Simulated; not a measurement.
# ErCd2Sb2, r2SCAN +U: a self-consistent calculation at fixed positions

Program: an electronic-structure code (development build), plane waves with its own PAW datasets. The cell is a known structure type with other elements put in, then strained and with its atoms displaced. It was generated, and needn't be a real material.

## Input

Lengths are in Å, energies in eV and positions fractional. Keys for the starting density, mixing and convergence are left out.

```yaml
crystal:
  lattice:
    - [2.316887, 3.986343, 0.031934]
    - [-2.334216, 3.996348, -0.023986]
    - [0.092888, 0.007623, 7.818286]
  atoms:
    - { symbol: Er, position: [0.007041, 0.023443, 0.017754] }
    - { symbol: Cd, position: [0.282853, 0.371085, 0.623285] }
    - { symbol: Cd, position: [0.690947, 0.632819, 0.376654] }
    - { symbol: Sb, position: [0.26765, 0.416101, 0.241001] }
    - { symbol: Sb, position: [0.696904, 0.727318, 0.777505] }
kpoints:
  mp_grid: { grid: [5, 5, 3], shift: [0.0, 0.0, 0.5] }
magnetization:
  spin_polarized: true
scf:
  occupations: { method: gaussian, width: 0.0226 }
hamiltonian:
  pseudopotentials: { kind: paw }
  xc: r2scan
  hubbard:
    projectors: all-electron-ortho-atomic
    sites: [{ species: Er, l: f, u: 3.57, j: 0.54 }]
basis:
  ecutwfc: 500
```

## Result

- Free energy: -41635.9930 eV per cell, -8327.1986 eV per atom (its zero depends on the PAW datasets)
- Energy extrapolated to zero smearing: -41635.9926 eV per cell
- Valence electrons: 92
- k-points at the start of the run: 38
- Spin: collinear
- Total spin moment of the cell: about 3.4 μB

Electrons near each atom are the smooth valence density's integral over a sphere (radii in Å: Er 1.40, Cd 1.40, Sb 1.40). The spheres may overlap, only waves up to 11 Å⁻¹ are summed, and the values aren't ionic charges. The spin moments are the program's own, from other spheres that don't overlap.

| Atom | Electrons | Spin moment, μB |
|---|---|---|
| Er 1 | 19.67 | 3.10 |
| Cd 2 | 18.74 | 0.02 |
| Cd 3 | 18.79 | 0.01 |
| Sb 4 | 13.30 | 0.00 |
| Sb 5 | 13.22 | 0.00 |

Eigenvalues of the Hubbard occupation matrices (spin up; spin down):

- Er 1 4f: 1.00 1.00 1.00 1.00 1.00 1.00 1.00; 0.01 0.01 0.04 1.00 1.00 1.00 1.00

Long-wave Fourier components of the smooth valence density, as its integral over the cell times exp(-iG·r), in electrons:

| h k l | d, Å | Re | Im |
|---|---|---|---|
| 0 0 1 | 7.817 | -3.42 | -2.42 |
| 0 1 0 | 4.026 | -15.9 | 3.19 |
| 1 0 0 | 4.011 | 3.04 | -2.01 |
| 1 1 0 | 3.991 | -13.6 | 0.73 |
| 0 0 2 | 3.908 | -4.13 | -1.24 |
| 0 1 -1 | 3.608 | 29.4 | -6.47 |
| 1 0 1 | 3.600 | 21.4 | -1.42 |
| 1 1 1 | 3.558 | 20.0 | -10.2 |
| 1 1 -1 | 3.552 | 28.7 | 5.26 |
| 0 1 1 | 3.551 | 29.2 | 4.42 |
| 1 0 -1 | 3.537 | 20.7 | 3.15 |
| 0 1 -2 | 2.832 | 43.9 | -3.24 |
| 1 0 2 | 2.830 | -11.7 | -5.71 |
| 1 1 2 | 2.795 | 46.6 | -10.0 |

This state isn't known to be the ground state. An open f shell has many self-consistent states, and a run often ends in a higher one.
